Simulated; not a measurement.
# Cs2Cl6Au2, PBE: a self-consistent calculation at fixed positions

Program: an electronic-structure code (development build), plane waves with its own PAW datasets. The cell is disordered. It was generated, and needn't be a real material.

## Input

Lengths are in Å, energies in eV and positions fractional. Keys for the starting density, mixing and convergence are left out.

```yaml
crystal:
  lattice:
    - [7.24481, 0.211681, 0.535248]
    - [0.212191, 5.327704, 1.149458]
    - [-0.472152, -0.026944, 6.418317]
  atoms:
    - { symbol: Cs, position: [0.144568, 0.335658, 0.628893] }
    - { symbol: Cs, position: [0.533417, 0.73994, 0.810546] }
    - { symbol: Cl, position: [0.301594, 0.860058, 0.374695] }
    - { symbol: Cl, position: [0.902084, 0.957611, 0.935522] }
    - { symbol: Cl, position: [0.635521, 0.174236, 0.030715] }
    - { symbol: Cl, position: [0.108913, 0.6936, 0.165515] }
    - { symbol: Cl, position: [0.489758, 0.19092, 0.348601] }
    - { symbol: Cl, position: [0.91127, 0.448547, 0.030049] }
    - { symbol: Au, position: [0.743911, 0.606814, 0.362471] }
    - { symbol: Au, position: [0.856093, 0.081467, 0.336767] }
kpoints:
  mp_grid: { grid: [3, 4, 3], shift: [0.5, 0.0, 0.5] }
magnetization:
  spin_polarized: false
scf:
  occupations: { method: cold, width: 0.0135 }
  lower_state_search: "off"
hamiltonian:
  pseudopotentials: { kind: paw }
  xc: pbe
basis:
  ecutwfc: 420
```

## Result

- Free energy: -44115.2107 eV per cell, -4411.5211 eV per atom (its zero depends on the PAW datasets)
- Energy extrapolated to zero smearing: -44115.2107 eV per cell
- Valence electrons: 98
- k-points at the start of the run: 19
- Spin: not polarised

Electrons near each atom are the smooth valence density's integral over a sphere (radii in Å: Cs 1.40, Cl 1.28, Au 1.40). The spheres may overlap, only waves up to 11 Å⁻¹ are summed, and the values aren't ionic charges.

| Atom | Electrons |
|---|---|
| Cs 1 | 6.73 |
| Cs 2 | 6.74 |
| Cl 3 | 6.24 |
| Cl 4 | 6.28 |
| Cl 5 | 6.32 |
| Cl 6 | 6.27 |
| Cl 7 | 6.26 |
| Cl 8 | 6.30 |
| Au 9 | 17.76 |
| Au 10 | 17.82 |

Long-wave Fourier components of the smooth valence density, as the integral over the cell of the density times exp(-iG·r), in electrons:

| h k l | d, Å | Re | Im |
|---|---|---|---|
| 1 0 0 | 7.242 | 10.3 | 28.3 |
| 0 0 1 | 6.301 | -9.50 | -30.3 |
| 0 1 0 | 5.322 | 4.21 | 2.10 |
| 1 0 -1 | 4.794 | -15.3 | 5.35 |
| 1 0 1 | 4.714 | 19.8 | -8.20 |
| 0 1 1 | 4.548 | 0.96 | -4.05 |
| 1 1 0 | 4.472 | 3.02 | -2.49 |
| 1 -1 0 | 4.125 | 0.04 | 3.20 |
| 1 1 1 | 3.960 | 6.90 | 1.10 |
| 1 -1 -1 | 3.752 | 0.09 | -3.76 |
| 0 1 -1 | 3.710 | -0.36 | 3.62 |
| 2 0 0 | 3.621 | -9.41 | 9.13 |
| 1 1 -1 | 3.398 | -0.31 | 16.4 |
| 1 -1 1 | 3.213 | -17.6 | 3.34 |

This state isn't known to be the ground state.
